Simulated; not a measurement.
# TbO2, PBE: a self-consistent calculation at fixed positions

Program: an electronic-structure code (development build), plane waves with its own PAW datasets. The cell is a known structure type with other elements put in, at an estimated volume. It was generated, and needn't be a real material.

## Input

Lengths are in Å, energies in eV and positions fractional. Keys for the starting density, mixing and convergence are left out.

```yaml
crystal:
  lattice:
    - [0.0, 2.6127013, 2.6127013]
    - [2.6127013, 0.0, 2.6127013]
    - [2.6127013, 2.6127013, 0.0]
  atoms:
    - { symbol: Tb, position: [0.0, 0.0, 0.0], spin: 7.0 }
    - { symbol: O, position: [0.25, 0.25, 0.25] }
    - { symbol: O, position: [0.75, 0.75, 0.75] }
kpoints:
  mp_grid: { grid: [6, 6, 6], shift: [0.0, 0.0, 0.0] }
magnetization:
  spin_polarized: true
scf:
  occupations: { method: fermi_dirac, width: 0.0365 }
hamiltonian:
  pseudopotentials: { kind: paw }
  xc: pbe
basis:
  ecutwfc: 420
```

## Result

- Free energy: -11082.6905 eV per cell, -3694.2302 eV per atom (its zero depends on the PAW datasets)
- Energy extrapolated to zero smearing: -11082.6902 eV per cell
- Valence electrons: 31
- k-points at the start of the run: 16
- Spin: collinear
- Total spin moment of the cell: about 7.0 μB

Electrons near each atom are the smooth valence density's integral over a sphere (radii in Å: Tb 1.40, O 0.95). The spheres may overlap, only waves up to 11 Å⁻¹ are summed, and the values aren't ionic charges. The spin moments are the program's own, from other spheres that don't overlap.

| Atom | Electrons | Spin moment, μB |
|---|---|---|
| Tb 1 | 16.97 | 6.25 |
| O 2 | 5.72 | 0.32 |
| O 3 | 5.72 | 0.32 |

Long-wave Fourier components of the smooth valence density, as its integral over the cell times exp(-iG·r), in electrons:

| h k l | d, Å | Re | Im |
|---|---|---|---|
| 0 0 1 | 3.017 | 11.5 | 0.00 |
| 0 1 0 | 3.017 | 11.5 | 0.00 |
| 1 0 0 | 3.017 | 11.5 | 0.00 |
| 1 1 1 | 3.017 | 11.5 | 0.00 |
| 0 1 1 | 2.613 | 1.95 | 0.00 |
| 1 0 1 | 2.613 | 1.95 | 0.00 |
| 1 1 0 | 2.613 | 1.95 | 0.00 |
| 0 1 -1 | 1.847 | 12.1 | 0.00 |
| 1 0 -1 | 1.847 | 12.1 | 0.00 |
| 1 1 2 | 1.847 | 12.1 | 0.00 |
| 1 2 1 | 1.847 | 12.1 | 0.00 |
| 1 -1 0 | 1.847 | 12.1 | 0.00 |
| 2 1 1 | 1.847 | 12.1 | 0.00 |
| 1 1 -1 | 1.575 | 5.00 | 0.00 |

This state isn't known to be the ground state. An open f shell has many self-consistent states, and a run often ends in a higher one.
